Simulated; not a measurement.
# YCo3, a composed functional: a self-consistent calculation at fixed positions

Program: an electronic-structure code (development build), plane waves with its own PAW datasets. The system is an isolated atom, molecule or cluster in a periodic box.

## Input

Lengths are in Å, energies in eV and positions fractional. Keys for the starting density, mixing and convergence are left out.

```yaml
crystal:
  lattice:
    - [14.432856, 0.0, 0.0]
    - [0.0, 15.313481, 0.0]
    - [0.0, 0.0, 14.524402]
  atoms:
    - { symbol: "Y", position: [0.494961983, 0.476707641, 0.506008036] }
    - { symbol: Co, position: [0.595392187, 0.559451663, 0.402057615] }
    - { symbol: Co, position: [0.404607813, 0.381340227, 0.597942385] }
    - { symbol: Co, position: [0.531837139, 0.618659773, 0.56260429] }
kpoints:
  mp_grid: { grid: [1, 1, 1], shift: [0.0, 0.0, 0.0] }
magnetization:
  spin_polarized: false
scf:
  occupations: { method: fermi_dirac }
  lower_state_search: "off"
hamiltonian:
  pseudopotentials: { kind: paw }
  xc: { exchange: r2scan, correlation: pbesol }
basis:
  ecutwfc: 500
```

## Result

- Free energy: -19257.1321 eV per cell, -4814.2830 eV per atom (its zero depends on the PAW datasets)
- Energy extrapolated to zero smearing: -19256.8936 eV per cell
- Valence electrons: 62
- k-points at the start of the run: 1
- Spin: not polarised

Electrons near each atom are the smooth valence density's integral over a sphere (radii in Å: Y 1.40, Co 1.39). The spheres may overlap, only waves up to 11 Å⁻¹ are summed, and the values aren't ionic charges.

| Atom | Electrons |
|---|---|
| Y 1 | 9.16 |
| Co 2 | 16.17 |
| Co 3 | 16.17 |
| Co 4 | 16.21 |

Long-wave Fourier components of the smooth valence density, as its integral over the cell times exp(-iG·r), in electrons:

| h k l | d, Å | Re | Im |
|---|---|---|---|
| 0 1 0 | 15.313 | -50.7 | 4.54 |
| 0 0 1 | 14.524 | -53.4 | 6.91 |
| 1 0 0 | 14.433 | -54.6 | 2.93 |
| 0 1 1 | 10.538 | 49.6 | -7.95 |
| 0 1 -1 | 10.538 | 38.0 | -1.38 |
| 1 1 0 | 10.503 | 32.6 | -9.07 |
| 1 -1 0 | 10.503 | 56.7 | 1.32 |
| 1 0 1 | 10.238 | 56.8 | -9.31 |
| 1 0 -1 | 10.238 | 37.8 | 3.92 |
| 1 1 1 | 8.511 | -40.8 | 9.40 |
| 1 1 -1 | 8.511 | -16.8 | 7.61 |
| 1 -1 1 | 8.511 | -52.5 | 4.13 |
| 1 -1 -1 | 8.511 | -45.0 | -7.72 |
| 0 2 0 | 7.657 | 23.5 | -8.24 |

This state isn't known to be the ground state.
